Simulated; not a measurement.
# Rh3, a composed functional: a self-consistent calculation at fixed positions

Program: an electronic-structure code (development build), plane waves with its own PAW datasets. The cell is a crystal's, with a point defect. It was generated, and needn't be a real material.

## Input

Lengths are in Å, energies in eV and positions fractional. Keys for the starting density, mixing and convergence are left out.

```yaml
crystal:
  lattice:
    - [3.878253, 0.02571, 0.146222]
    - [0.02571, 3.918903, 0.032671]
    - [0.146222, 0.032671, 3.813868]
  atoms:
    - { symbol: Rh, position: [0.000671, 0.51136, 0.483912] }
    - { symbol: Rh, position: [0.490456, 0.975358, 0.50704] }
    - { symbol: Rh, position: [0.466708, 0.458342, 0.005169] }
kpoints:
  mp_grid: { grid: [5, 5, 5], shift: [0.5, 0.0, 0.5] }
magnetization:
  spin_polarized: false
scf:
  occupations: { method: gaussian, width: 0.0218 }
  lower_state_search: "off"
hamiltonian:
  pseudopotentials: { kind: paw }
  xc:
    exchange: { pbe: { weight: 1.0, kappa: 1.191, mu: 0.1747 } }
    correlation: { pbe: { weight: 1.0, beta: 0.0482 } }
basis:
  ecutwfc: 420
```

## Result

- Free energy: -19138.2190 eV per cell, -6379.4063 eV per atom (its zero depends on the PAW datasets)
- Energy extrapolated to zero smearing: -19138.2181 eV per cell
- Valence electrons: 51
- k-points at the start of the run: 63
- Spin: not polarised

Electrons near each atom are the smooth valence density's integral over a sphere (radii in Å: Rh 1.40). The spheres may overlap, only waves up to 11 Å⁻¹ are summed, and the values aren't ionic charges.

| Atom | Electrons |
|---|---|
| Rh 1 | 16.07 |
| Rh 2 | 16.04 |
| Rh 3 | 16.09 |

Long-wave Fourier components of the smooth valence density, as its integral over the cell times exp(-iG·r), in electrons:

| h k l | d, Å | Re | Im |
|---|---|---|---|
| 0 1 0 | 3.918 | -12.4 | -0.41 |
| 1 0 0 | 3.870 | -12.3 | -3.45 |
| 0 0 1 | 3.805 | -12.4 | -1.12 |
| 1 0 1 | 2.822 | -9.82 | -2.57 |
| 1 1 0 | 2.770 | -10.7 | 3.16 |
| 0 1 1 | 2.752 | -9.50 | -3.03 |
| 1 -1 0 | 2.737 | -9.69 | -0.22 |
| 0 1 -1 | 2.708 | -9.18 | -6.42 |
| 1 0 -1 | 2.616 | -9.03 | -0.27 |
| 1 1 1 | 2.313 | 23.5 | 5.06 |
| 1 -1 1 | 2.268 | 23.6 | -0.44 |
| 1 -1 -1 | 2.179 | 22.6 | -0.78 |
| 1 1 -1 | 2.173 | 21.2 | 4.23 |
| 0 2 0 | 1.959 | 18.2 | 4.30 |

This state isn't known to be the ground state.
